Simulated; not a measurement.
# Y4Sb4Mg2, r2SCAN: a self-consistent calculation at fixed positions

Program: an electronic-structure code (development build), plane waves with its own PAW datasets. The cell is a known structure type with other elements put in, at an estimated volume. It was generated, and needn't be a real material.

## Input

Lengths are in Å, energies in eV and positions fractional. Keys for the starting density, mixing and convergence are left out.

```yaml
crystal:
  lattice:
    - [8.258532, 0.0, 0.0]
    - [0.0, 8.258532, 0.0]
    - [0.0, 0.0, 4.05092]
  atoms:
    - { symbol: "Y", position: [0.17159, 0.67159, 0.5] }
    - { symbol: "Y", position: [0.32841, 0.17159, 0.5] }
    - { symbol: "Y", position: [0.82841, 0.32841, 0.5] }
    - { symbol: "Y", position: [0.67159, 0.82841, 0.5] }
    - { symbol: Sb, position: [0.37839, 0.87839, 0.0] }
    - { symbol: Sb, position: [0.12161, 0.37839, 0.0] }
    - { symbol: Sb, position: [0.62161, 0.12161, 0.0] }
    - { symbol: Sb, position: [0.87839, 0.62161, 0.0] }
    - { symbol: Mg, position: [0.0, 0.0, 0.0] }
    - { symbol: Mg, position: [0.5, 0.5, 0.0] }
kpoints:
  mp_grid: { grid: [2, 2, 5], shift: [0.0, 0.0, 0.5] }
magnetization:
  spin_polarized: false
scf:
  occupations: { method: fermi_dirac }
  lower_state_search: "off"
hamiltonian:
  pseudopotentials: { kind: paw }
  xc: r2scan
basis:
  ecutwfc: 500
```

## Result

- Free energy: -45296.1686 eV per cell, -4529.6169 eV per atom (its zero depends on the PAW datasets)
- Energy extrapolated to zero smearing: -45296.1169 eV per cell
- Valence electrons: 124
- k-points at the start of the run: 9
- Spin: not polarised

Electrons near each atom are the smooth valence density's integral over a sphere (radii in Å: Y 1.40, Sb 1.40, Mg 1.40). The spheres may overlap, only waves up to 11 Å⁻¹ are summed, and the values aren't ionic charges.

| Atom | Electrons |
|---|---|
| Y 1 | 8.82 |
| Y 2 | 8.82 |
| Y 3 | 8.82 |
| Y 4 | 8.82 |
| Sb 5 | 13.30 |
| Sb 6 | 13.30 |
| Sb 7 | 13.30 |
| Sb 8 | 13.30 |
| Mg 9 | 8.70 |
| Mg 10 | 8.70 |

Long-wave Fourier components of the smooth valence density, as its integral over the cell times exp(-iG·r), in electrons:

| h k l | d, Å | Re | Im |
|---|---|---|---|
| 1 1 0 | 5.840 | -16.8 | 0.00 |
| 1 -1 0 | 5.840 | -16.8 | 0.00 |
| 0 2 0 | 4.129 | 2.23 | 0.00 |
| 2 0 0 | 4.129 | 2.23 | 0.00 |
| 0 0 1 | 4.051 | 32.2 | 0.00 |
| 1 2 0 | 3.693 | 9.91 | 0.00 |
| 1 -2 0 | 3.693 | -9.91 | 0.00 |
| 2 1 0 | 3.693 | -9.91 | 0.00 |
| 2 -1 0 | 3.693 | 9.91 | 0.00 |
| 1 1 1 | 3.329 | -0.33 | 0.00 |
| 1 1 -1 | 3.329 | -0.33 | 0.00 |
| 1 -1 1 | 3.329 | -0.33 | 0.00 |
| 1 -1 -1 | 3.329 | -0.33 | 0.00 |
| 2 2 0 | 2.920 | 20.2 | 0.00 |

This state isn't known to be the ground state.
